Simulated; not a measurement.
# Ta2Rb4S8Cu2, r2SCAN: a self-consistent calculation at fixed positions

Program: an electronic-structure code (development build), plane waves with its own PAW datasets. The cell is a slab in vacuum. It was generated, and needn't be a real material.

## Input

Lengths are in Å, energies in eV and positions fractional. Keys for the starting density, mixing and convergence are left out.

```yaml
crystal:
  lattice:
    - [5.473945, 0.0, 0.0]
    - [-1.895777, 11.681945, 0.0]
    - [0.0, 0.0, 22.51286434]
  atoms:
    - { symbol: Ta, position: [0.571829, 0.247776, 0.37756191] }
    - { symbol: Ta, position: [0.074668, 0.752396, 0.5305933] }
    - { symbol: Rb, position: [0.403435, 0.896926, 0.37970372] }
    - { symbol: Rb, position: [0.756724, 0.604734, 0.3789604] }
    - { symbol: Rb, position: [0.25759, 0.111281, 0.53262087] }
    - { symbol: Rb, position: [0.894818, 0.394894, 0.53117301] }
    - { symbol: S, position: [0.396102, 0.363391, 0.43797275] }
    - { symbol: S, position: [0.368604, 0.36363, 0.62243809] }
    - { symbol: S, position: [0.786264, 0.146466, 0.6221835] }
    - { symbol: S, position: [0.768408, 0.142836, 0.43808206] }
    - { symbol: S, position: [0.25753, 0.64428, 0.47226503] }
    - { symbol: S, position: [0.779826, 0.648799, 0.58915783] }
    - { symbol: S, position: [0.367509, 0.862399, 0.59011413] }
    - { symbol: S, position: [0.88708, 0.861331, 0.4722467] }
    - { symbol: Cu, position: [0.076771, 0.253476, 0.37962121] }
    - { symbol: Cu, position: [0.574705, 0.752803, 0.52996564] }
kpoints:
  mp_grid: { grid: [4, 2, 1], shift: [0.0, 0.5, 0.0] }
magnetization:
  spin_polarized: false
scf:
  occupations: { method: fermi_dirac }
  lower_state_search: "off"
hamiltonian:
  pseudopotentials: { kind: paw }
  xc: r2scan
efield:
  axis: 3
  dipole_correction: true
basis:
  ecutwfc: 500
```

## Result

- Free energy: -53514.7139 eV per cell, -3344.6696 eV per atom (its zero depends on the PAW datasets)
- Energy extrapolated to zero smearing: -53514.4697 eV per cell
- Valence electrons: 148
- k-points at the start of the run: 4
- Spin: not polarised

Electrons near each atom are the smooth valence density's integral over a sphere (radii in Å: Ta 1.40, Rb 1.40, S 1.32, Cu 1.40). The spheres may overlap, only waves up to 11 Å⁻¹ are summed, and the values aren't ionic charges.

| Atom | Electrons |
|---|---|
| Ta 1 | 11.24 |
| Ta 2 | 11.71 |
| Rb 3 | 7.44 |
| Rb 4 | 7.44 |
| Rb 5 | 7.46 |
| Rb 6 | 7.46 |
| S 7 | 5.41 |
| S 8 | 4.84 |
| S 9 | 4.84 |
| S 10 | 5.44 |
| S 11 | 5.56 |
| S 12 | 5.40 |
| S 13 | 5.34 |
| S 14 | 5.54 |
| Cu 15 | 18.45 |
| Cu 16 | 18.88 |

Long-wave Fourier components of the smooth valence density, as its integral over the cell times exp(-iG·r), in electrons:

| h k l | d, Å | Re | Im |
|---|---|---|---|
| 0 0 1 | 22.513 | -125 | -16.2 |
| 0 1 0 | 11.682 | 0.15 | -0.57 |
| 0 0 2 | 11.256 | 70.5 | 19.6 |
| 0 1 1 | 10.369 | -18.9 | -6.45 |
| 0 1 -1 | 10.369 | 18.4 | -7.02 |
| 0 1 2 | 8.106 | 30.3 | 22.9 |
| 0 1 -2 | 8.106 | -29.5 | 23.9 |
| 0 0 3 | 7.504 | -13.4 | -6.40 |
| 0 1 3 | 6.314 | -30.7 | -37.4 |
| 0 1 -3 | 6.314 | 29.7 | -38.5 |
| 0 2 0 | 5.841 | -57.6 | 1.71 |
| 0 2 1 | 5.654 | 48.9 | 9.02 |
| 0 2 -1 | 5.654 | 48.9 | -12.0 |
| 0 0 4 | 5.628 | -19.6 | -16.8 |

This state isn't known to be the ground state.
